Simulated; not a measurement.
# Ce4Sb2, a composed functional: a self-consistent calculation at fixed positions

Program: an electronic-structure code (development build), plane waves with its own PAW datasets. The cell matches entry 8100588 of the Crystallography Open Database, at 0.985 times its volume per atom.

## Input

Lengths are in Å, energies in eV and positions fractional. Keys for the starting density, mixing and convergence are left out.

```yaml
crystal:
  lattice:
    - [0.0, 4.515673, 0.0]
    - [4.515673, 0.0, 0.0]
    - [2.257837, 2.257837, -8.886563]
  atoms:
    - { symbol: Ce, position: [0.5, 0.0, 0.0] }
    - { symbol: Ce, position: [0.0, 0.5, 0.0] }
    - { symbol: Ce, position: [0.17903, 0.17903, 0.64194] }
    - { symbol: Ce, position: [0.82097, 0.82097, 0.35806] }
    - { symbol: Sb, position: [0.36247, 0.36247, 0.27506] }
    - { symbol: Sb, position: [0.63753, 0.63753, 0.72494] }
kpoints:
  mp_grid: { grid: [3, 3, 1], shift: [0, 0, 0] }
magnetization:
  spin_polarized: false
scf:
  occupations: { method: fermi_dirac }
hamiltonian:
  pseudopotentials: { kind: paw }
  xc: { exchange: pbe, correlation: pbe, exx: { coeff: 0.309 } }
basis:
  ecutwfc: 420
```

## Result

The hybrid ran on the mesh above. Its free energy and density were then corrected to a 4×4×2 mesh, by adding the change that a PBE run showed between the two meshes.

- Free energy: -39292.7491 eV per cell, -6548.7915 eV per atom (its zero depends on the PAW datasets)
- Valence electrons: 78
- k-points at the start of the run: 4
- Spin: not polarised

Electrons near each atom are the smooth valence density's integral over a sphere (radii in Å: Ce 1.40, Sb 1.40). The spheres may overlap, only waves up to 11 Å⁻¹ are summed, and the values aren't ionic charges.

| Atom | Electrons |
|---|---|
| Ce 1 | 9.36 |
| Ce 2 | 9.36 |
| Ce 3 | 9.16 |
| Ce 4 | 9.16 |
| Sb 5 | 13.23 |
| Sb 6 | 13.23 |

Long-wave Fourier components of the smooth valence density, as its integral over the cell times exp(-iG·r), in electrons:

| h k l | d, Å | Re | Im |
|---|---|---|---|
| 0 0 1 | 8.887 | 3.55 | 0.00 |
| 0 0 2 | 4.443 | -10.2 | 0.00 |
| 0 1 0 | 4.377 | -8.52 | 0.00 |
| 0 1 1 | 4.377 | -8.54 | 0.00 |
| 1 0 0 | 4.377 | -8.52 | 0.00 |
| 1 0 1 | 4.377 | -8.54 | 0.00 |
| 0 1 2 | 3.591 | 6.16 | 0.00 |
| 1 0 2 | 3.591 | 6.16 | 0.00 |
| 0 1 -1 | 3.591 | 6.16 | 0.00 |
| 1 0 -1 | 3.591 | 6.16 | 0.00 |
| 1 1 1 | 3.193 | 18.8 | 0.00 |
| 1 -1 0 | 3.193 | 18.8 | 0.00 |
| 1 1 0 | 3.005 | -17.0 | 0.00 |
| 1 1 2 | 3.005 | -17.1 | 0.00 |

This state isn't known to be the ground state.
